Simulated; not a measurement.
# Ta, a composed functional: a self-consistent calculation at fixed positions

Program: an electronic-structure code (development build), plane waves with its own PAW datasets. The system is an isolated atom, molecule or cluster in a periodic box.

## Input

Lengths are in Å, energies in eV and positions fractional. Keys for the starting density, mixing and convergence are left out.

```yaml
crystal:
  lattice:
    - [10.825429, 0.0, 0.0]
    - [0.0, 10.825429, 0.0]
    - [0.0, 0.0, 10.825429]
  atoms:
    - { symbol: Ta, position: [0.5, 0.5, 0.5], spin: 3.0 }
kpoints:
  mp_grid: { grid: [1, 1, 1], shift: [0.0, 0.0, 0.0] }
magnetization:
  spin_polarized: true
scf:
  occupations: { method: methfessel_paxton, width: 0.0145 }
hamiltonian:
  pseudopotentials: { kind: paw }
  xc: { exchange: { rpbe: 0.3, slater: 0.7 }, correlation: pbesol }
basis:
  ecutwfc: 420
```

## Result

- Free energy: -9706.2914 eV per cell, -9706.2914 eV per atom (its zero depends on the PAW datasets)
- Energy extrapolated to zero smearing: -9706.2914 eV per cell
- Valence electrons: 13
- k-points at the start of the run: 1 (the crystal's symmetry wasn't imposed)
- Spin: collinear
- Total spin moment of the cell: about 3.0 μB

Electrons near each atom are the smooth valence density's integral over a sphere (radii in Å: Ta 1.40). The spheres may overlap, only waves up to 11 Å⁻¹ are summed, and the values aren't ionic charges. The spin moments are the program's own, from other spheres that don't overlap.

| Atom | Electrons | Spin moment, μB |
|---|---|---|
| Ta 1 | 10.73 | 3.00 |

Long-wave Fourier components of the smooth valence density, as its integral over the cell times exp(-iG·r), in electrons:

| h k l | d, Å | Re | Im |
|---|---|---|---|
| 0 0 1 | 10.825 | -12.2 | 0.00 |
| 0 1 0 | 10.825 | -12.2 | 0.00 |
| 1 0 0 | 10.825 | -12.2 | 0.00 |
| 0 1 1 | 7.655 | 11.4 | 0.00 |
| 0 1 -1 | 7.655 | 11.4 | 0.00 |
| 1 0 1 | 7.655 | 11.4 | 0.00 |
| 1 0 -1 | 7.655 | 11.4 | 0.00 |
| 1 1 0 | 7.655 | 11.4 | 0.00 |
| 1 -1 0 | 7.655 | 11.4 | 0.00 |
| 1 1 1 | 6.250 | -10.7 | 0.00 |
| 1 1 -1 | 6.250 | -10.7 | 0.00 |
| 1 -1 1 | 6.250 | -10.7 | 0.00 |
| 1 -1 -1 | 6.250 | -10.7 | 0.00 |
| 0 0 2 | 5.413 | 10.1 | 0.00 |

This state isn't known to be the ground state.
